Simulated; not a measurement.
# Zr2Au, a composed functional: a self-consistent calculation at fixed positions

Program: an electronic-structure code (development build), plane waves with its own PAW datasets. The cell is a known structure type with other elements put in, at an estimated volume. It was generated, and needn't be a real material.

## Input

Lengths are in Å, energies in eV and positions fractional. Keys for the starting density, mixing and convergence are left out.

```yaml
crystal:
  lattice:
    - [0.0, 3.129902, 0.0]
    - [3.129902, 0.0, 0.0]
    - [1.564951, 1.564951, -5.621452]
  atoms:
    - { symbol: Zr, position: [0.34, 0.34, 0.32] }
    - { symbol: Zr, position: [0.66, 0.66, 0.68] }
    - { symbol: Au, position: [0.0, 0.0, 0.0] }
kpoints:
  mp_grid: { grid: [4, 4, 2], shift: [0, 0, 0] }
magnetization:
  spin_polarized: false
scf:
  occupations: { method: fermi_dirac }
hamiltonian:
  pseudopotentials: { kind: paw }
  xc:
    exchange: pbe
    correlation: pbe
    exx: { coeff: 0.485, omega: 0.311 }
basis:
  ecutwfc: 420
```

## Result

The hybrid ran on the mesh above. Its free energy and density were then corrected to a 6×6×3 mesh, by adding the change that a PBE run showed between the two meshes.

- Free energy: -21532.4169 eV per cell, -7177.4723 eV per atom (its zero depends on the PAW datasets)
- Valence electrons: 43
- k-points at the start of the run: 14
- Spin: not polarised

Electrons near each atom are the smooth valence density's integral over a sphere (radii in Å: Zr 1.40, Au 1.40). The spheres may overlap, only waves up to 11 Å⁻¹ are summed, and the values aren't ionic charges.

| Atom | Electrons |
|---|---|
| Zr 1 | 10.15 |
| Zr 2 | 10.15 |
| Au 3 | 18.23 |

Long-wave Fourier components of the smooth valence density, as its integral over the cell times exp(-iG·r), in electrons:

| h k l | d, Å | Re | Im |
|---|---|---|---|
| 0 0 1 | 5.622 | 8.17 | 0.00 |
| 0 1 0 | 3.015 | 5.51 | 0.00 |
| 0 1 1 | 3.015 | 5.52 | 0.00 |
| 1 0 0 | 3.015 | 5.51 | 0.00 |
| 1 0 1 | 3.015 | 5.52 | 0.00 |
| 0 0 2 | 2.811 | 4.30 | 0.00 |
| 0 1 2 | 2.402 | 17.7 | 0.00 |
| 0 1 -1 | 2.402 | 17.7 | 0.00 |
| 1 0 2 | 2.402 | 17.7 | 0.00 |
| 1 0 -1 | 2.402 | 17.7 | 0.00 |
| 1 1 1 | 2.213 | 15.8 | 0.00 |
| 1 -1 0 | 2.213 | 15.8 | 0.00 |
| 1 1 0 | 2.059 | 4.63 | 0.00 |
| 1 1 2 | 2.059 | 4.63 | 0.00 |

This state isn't known to be the ground state.
